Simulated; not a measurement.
# O6W2, PBE: a self-consistent calculation at fixed positions

Program: an electronic-structure code (development build), plane waves with its own PAW datasets. The cell is strained, with displaced atoms. It was generated, and needn't be a real material.

## Input

Lengths are in Å, energies in eV and positions fractional. Keys for the starting density, mixing and convergence are left out.

```yaml
crystal:
  lattice:
    - [5.67197078, 0.00605278, 0.00570735]
    - [0.00605278, 5.66286497, -0.00045191]
    - [0.00384563, -0.0003045, 3.8076679]
  atoms:
    - { symbol: O, position: [0.25882175, 0.23539644, 0.43143784] }
    - { symbol: O, position: [0.77581277, 0.74950564, 0.51633542] }
    - { symbol: W, position: [0.25703244, 0.24231376, 0.95014323] }
    - { symbol: W, position: [0.74996254, 0.75366985, 0.07119235] }
    - { symbol: O, position: [0.98205964, 0.00360303, 0.02394065] }
    - { symbol: O, position: [0.51985289, 0.98587245, 0.98751734] }
    - { symbol: O, position: [0.49632356, 0.52571163, 0.02766461] }
    - { symbol: O, position: [0.0032138, 0.50945762, 0.01631391] }
kpoints:
  mp_grid: { grid: [3, 3, 5], shift: [0.0, 0.0, 0.0] }
magnetization:
  spin_polarized: false
scf:
  occupations: { method: fermi_dirac }
  lower_state_search: "off"
hamiltonian:
  pseudopotentials: { kind: paw }
  xc: pbe
basis:
  ecutwfc: 420
```

## Result

- Free energy: -24174.2664 eV per cell, -3021.7833 eV per atom (its zero depends on the PAW datasets)
- Energy extrapolated to zero smearing: -24174.2538 eV per cell
- Valence electrons: 64
- k-points at the start of the run: 23
- Spin: not polarised

Electrons near each atom are the smooth valence density's integral over a sphere (radii in Å: O 0.95, W 1.40). The spheres may overlap, only waves up to 11 Å⁻¹ are summed, and the values aren't ionic charges.

| Atom | Electrons |
|---|---|
| O 1 | 5.79 |
| O 2 | 5.88 |
| W 3 | 12.58 |
| W 4 | 13.59 |
| O 5 | 5.66 |
| O 6 | 5.71 |
| O 7 | 5.65 |
| O 8 | 5.62 |

Long-wave Fourier components of the smooth valence density, as its integral over the cell times exp(-iG·r), in electrons:

| h k l | d, Å | Re | Im |
|---|---|---|---|
| 1 0 0 | 5.672 | 0.14 | 1.09 |
| 0 1 0 | 5.663 | 1.31 | 1.70 |
| 1 1 0 | 4.012 | -28.3 | 1.13 |
| 1 -1 0 | 4.003 | 28.1 | 0.34 |
| 0 0 1 | 3.808 | 26.6 | -4.52 |
| 1 0 1 | 3.164 | 2.33 | -0.44 |
| 0 1 -1 | 3.160 | -3.03 | -0.25 |
| 0 1 1 | 3.160 | 3.44 | 1.31 |
| 1 0 -1 | 3.158 | -3.94 | 0.82 |
| 2 0 0 | 2.836 | -4.64 | 2.32 |
| 0 2 0 | 2.831 | -4.87 | -2.44 |
| 1 1 1 | 2.764 | -4.10 | 0.83 |
| 1 -1 1 | 2.761 | 4.01 | -0.57 |
| 1 1 -1 | 2.760 | -3.95 | -1.12 |

This state isn't known to be the ground state.
